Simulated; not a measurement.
# WFe2O4, PBE: a self-consistent calculation at fixed positions

Program: an electronic-structure code (development build), plane waves with its own PAW datasets. The cell is a known structure type with other elements put in, at an estimated volume. It was generated, and needn't be a real material.

## Input

Lengths are in Å, energies in eV and positions fractional. Keys for the starting density, mixing and convergence are left out.

```yaml
crystal:
  lattice:
    - [3.293371, 0.0, 0.0]
    - [-1.646686, 2.852146, 0.0]
    - [0.0, -1.901427, 8.066079]
  atoms:
    - { symbol: W, position: [0.0, 0.0, 0.0] }
    - { symbol: Fe, position: [0.21518, 0.43036, 0.64554] }
    - { symbol: Fe, position: [0.78482, 0.56964, 0.35446] }
    - { symbol: O, position: [0.1281, 0.2562, 0.3843] }
    - { symbol: O, position: [0.8719, 0.7438, 0.6157] }
    - { symbol: O, position: [0.2926, 0.5852, 0.8778] }
    - { symbol: O, position: [0.7074, 0.4148, 0.1222] }
kpoints:
  mp_grid: { grid: [6, 6, 3], shift: [0.0, 0.5, 0.0] }
magnetization:
  spin_polarized: false
scf:
  occupations: { method: cold, width: 0.0365 }
  lower_state_search: "off"
hamiltonian:
  pseudopotentials: { kind: paw }
  xc: pbe
basis:
  ecutwfc: 420
```

## Result

- Free energy: -21611.0017 eV per cell, -3087.2860 eV per atom (its zero depends on the PAW datasets)
- Energy extrapolated to zero smearing: -21611.0014 eV per cell
- Valence electrons: 70
- k-points at the start of the run: 33
- Spin: not polarised

Electrons near each atom are the smooth valence density's integral over a sphere (radii in Å: W 1.40, Fe 1.40, O 0.95). The spheres may overlap, only waves up to 11 Å⁻¹ are summed, and the values aren't ionic charges.

| Atom | Electrons |
|---|---|
| W 1 | 12.45 |
| Fe 2 | 16.49 |
| Fe 3 | 16.49 |
| O 4 | 5.70 |
| O 5 | 5.70 |
| O 6 | 5.77 |
| O 7 | 5.77 |

Long-wave Fourier components of the smooth valence density, as its integral over the cell times exp(-iG·r), in electrons:

| h k l | d, Å | Re | Im |
|---|---|---|---|
| 0 0 1 | 8.066 | -6.23 | 0.00 |
| 0 0 2 | 4.033 | 4.29 | 0.00 |
| 0 1 -1 | 2.833 | 15.3 | 0.00 |
| 1 0 0 | 2.833 | 15.3 | 0.00 |
| 1 -1 0 | 2.833 | 15.3 | 0.00 |
| 0 1 0 | 2.776 | -20.6 | 0.00 |
| 1 -1 1 | 2.776 | -20.6 | 0.00 |
| 1 0 -1 | 2.776 | -20.6 | 0.00 |
| 0 0 3 | 2.689 | 25.1 | 0.00 |
| 1 -1 -1 | 2.580 | 15.3 | 0.00 |
| 0 1 -2 | 2.580 | 15.3 | 0.00 |
| 1 0 1 | 2.580 | 15.3 | 0.00 |
| 0 1 1 | 2.457 | 11.3 | 0.00 |
| 1 0 -2 | 2.457 | 11.3 | 0.00 |

This state isn't known to be the ground state.
